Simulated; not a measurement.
# Cl4Zn2S4GeHgCu2, r2SCAN: a self-consistent calculation at fixed positions

Program: an electronic-structure code (development build), plane waves with its own PAW datasets. The cell is a stack of two films. It was generated, and needn't be a real material.

## Input

Lengths are in Å, energies in eV and positions fractional. Keys for the starting density, mixing and convergence are left out.

```yaml
crystal:
  lattice:
    - [6.517652, 0.042828, 0.104213]
    - [2.328909, 5.114695, 0.014201]
    - [0.165621, -0.046963, 10.268534]
  atoms:
    - { symbol: Cl, position: [0.429759, 0.371864, 0.290396] }
    - { symbol: Cl, position: [0.804405, 0.747009, 0.185034] }
    - { symbol: Cl, position: [0.251936, 0.957236, 0.04634] }
    - { symbol: Cl, position: [0.053222, 0.027532, 0.412466] }
    - { symbol: Zn, position: [0.539875, 0.079825, 0.111712] }
    - { symbol: Zn, position: [0.148095, 0.736191, 0.245502] }
    - { symbol: S, position: [0.850243, 0.149103, 0.713394] }
    - { symbol: S, position: [0.243645, 0.505574, 0.594027] }
    - { symbol: S, position: [0.042666, 0.516321, 0.941181] }
    - { symbol: S, position: [0.563012, 0.787394, 0.787303] }
    - { symbol: Ge, position: [0.183384, 0.182199, 0.765022] }
    - { symbol: Hg, position: [0.947336, 0.831288, 0.529706] }
    - { symbol: Cu, position: [0.607487, 0.479544, 0.631021] }
    - { symbol: Cu, position: [0.814637, 0.931106, 0.882282] }
kpoints:
  mp_grid: { grid: [3, 4, 2], shift: [0.5, 0.5, 0.0] }
magnetization:
  spin_polarized: false
scf:
  occupations: { method: fermi_dirac, width: 0.0966 }
  lower_state_search: "off"
hamiltonian:
  pseudopotentials: { kind: paw }
  xc: r2scan
basis:
  ecutwfc: 500
```

## Result

- Free energy: -46001.9308 eV per cell, -3285.8522 eV per atom (its zero depends on the PAW datasets)
- Energy extrapolated to zero smearing: -46001.9022 eV per cell
- Valence electrons: 148
- k-points at the start of the run: 12
- Spin: not polarised

Electrons near each atom are the smooth valence density's integral over a sphere (radii in Å: Cl 1.28, Zn 1.40, S 1.32, Ge 1.40, Hg 1.40, Cu 1.40). The spheres may overlap, only waves up to 11 Å⁻¹ are summed, and the values aren't ionic charges.

| Atom | Electrons |
|---|---|
| Cl 1 | 6.28 |
| Cl 2 | 6.34 |
| Cl 3 | 6.20 |
| Cl 4 | 6.91 |
| Zn 5 | 11.28 |
| Zn 6 | 11.36 |
| S 7 | 5.67 |
| S 8 | 5.55 |
| S 9 | 5.22 |
| S 10 | 5.21 |
| Ge 11 | 12.65 |
| Hg 12 | 19.40 |
| Cu 13 | 18.71 |
| Cu 14 | 18.63 |

Long-wave Fourier components of the smooth valence density, as its integral over the cell times exp(-iG·r), in electrons:

| h k l | d, Å | Re | Im |
|---|---|---|---|
| 0 0 1 | 10.264 | -4.91 | 22.4 |
| 1 0 0 | 5.912 | 16.1 | 10.3 |
| 1 0 1 | 5.197 | -26.1 | 4.28 |
| 0 0 2 | 5.132 | -8.90 | -15.1 |
| 0 1 0 | 5.099 | 20.9 | 17.4 |
| 1 1 0 | 5.052 | 9.64 | 30.9 |
| 1 0 -1 | 5.051 | 9.05 | -2.50 |
| 0 1 -1 | 4.584 | 10.8 | -2.54 |
| 1 1 1 | 4.567 | -13.5 | 1.85 |
| 0 1 1 | 4.550 | 33.7 | -5.81 |
| 1 1 -1 | 4.499 | -44.1 | 0.35 |
| 1 0 2 | 3.940 | 13.3 | 34.3 |
| 1 0 -2 | 3.814 | 9.65 | -12.8 |
| 1 1 2 | 3.635 | -7.86 | 5.48 |

This state isn't known to be the ground state.
